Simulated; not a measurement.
# Ti2Cd2, PBE: a self-consistent calculation at fixed positions

Program: an electronic-structure code (development build), plane waves with its own PAW datasets. The cell is strained, with displaced atoms. It was generated, and needn't be a real material.

## Input

Lengths are in Å, energies in eV and positions fractional. Keys for the starting density, mixing and convergence are left out.

```yaml
crystal:
  lattice:
    - [2.882388, -0.011437, 0.017528]
    - [-0.011437, 2.914761, -0.003501]
    - [0.054043, -0.010796, 9.0272]
  atoms:
    - { symbol: Ti, position: [0.081018, 0.453678, 0.60466] }
    - { symbol: Ti, position: [0.485882, 0.830085, 0.369311] }
    - { symbol: Cd, position: [0.071278, 0.417148, 0.118053] }
    - { symbol: Cd, position: [0.579333, 0.002336, 0.867382] }
kpoints:
  mp_grid: { grid: [6, 6, 2], shift: [0.0, 0.5, 0.5] }
magnetization:
  spin_polarized: false
scf:
  occupations: { method: fermi_dirac }
  lower_state_search: "off"
hamiltonian:
  pseudopotentials: { kind: paw }
  xc: pbe
basis:
  ecutwfc: 420
```

## Result

- Free energy: -21508.1262 eV per cell, -5377.0315 eV per atom (its zero depends on the PAW datasets)
- Energy extrapolated to zero smearing: -21508.0706 eV per cell
- Valence electrons: 64
- k-points at the start of the run: 36
- Spin: not polarised

Electrons near each atom are the smooth valence density's integral over a sphere (radii in Å: Ti 1.40, Cd 1.40). The spheres may overlap, only waves up to 11 Å⁻¹ are summed, and the values aren't ionic charges.

| Atom | Electrons |
|---|---|
| Ti 1 | 10.81 |
| Ti 2 | 10.84 |
| Cd 3 | 18.90 |
| Cd 4 | 18.87 |

Long-wave Fourier components of the smooth valence density, as its integral over the cell times exp(-iG·r), in electrons:

| h k l | d, Å | Re | Im |
|---|---|---|---|
| 0 0 1 | 9.027 | 10.2 | -0.14 |
| 0 0 2 | 4.513 | 1.66 | 0.29 |
| 0 0 3 | 3.009 | -10.6 | -0.52 |
| 0 1 0 | 2.915 | -1.63 | -2.57 |
| 1 0 0 | 2.882 | -0.57 | -3.46 |
| 0 1 -1 | 2.776 | 1.94 | -17.9 |
| 0 1 1 | 2.772 | 4.74 | 3.22 |
| 1 0 1 | 2.755 | -5.77 | -4.41 |
| 1 0 -1 | 2.736 | 7.45 | 10.4 |
| 0 1 -2 | 2.451 | 8.79 | -31.0 |
| 0 1 2 | 2.446 | -16.0 | 28.4 |
| 1 0 2 | 2.442 | -9.04 | -32.9 |
| 1 0 -2 | 2.416 | 16.1 | 29.2 |
| 0 0 4 | 2.257 | -31.0 | -7.33 |

This state isn't known to be the ground state.
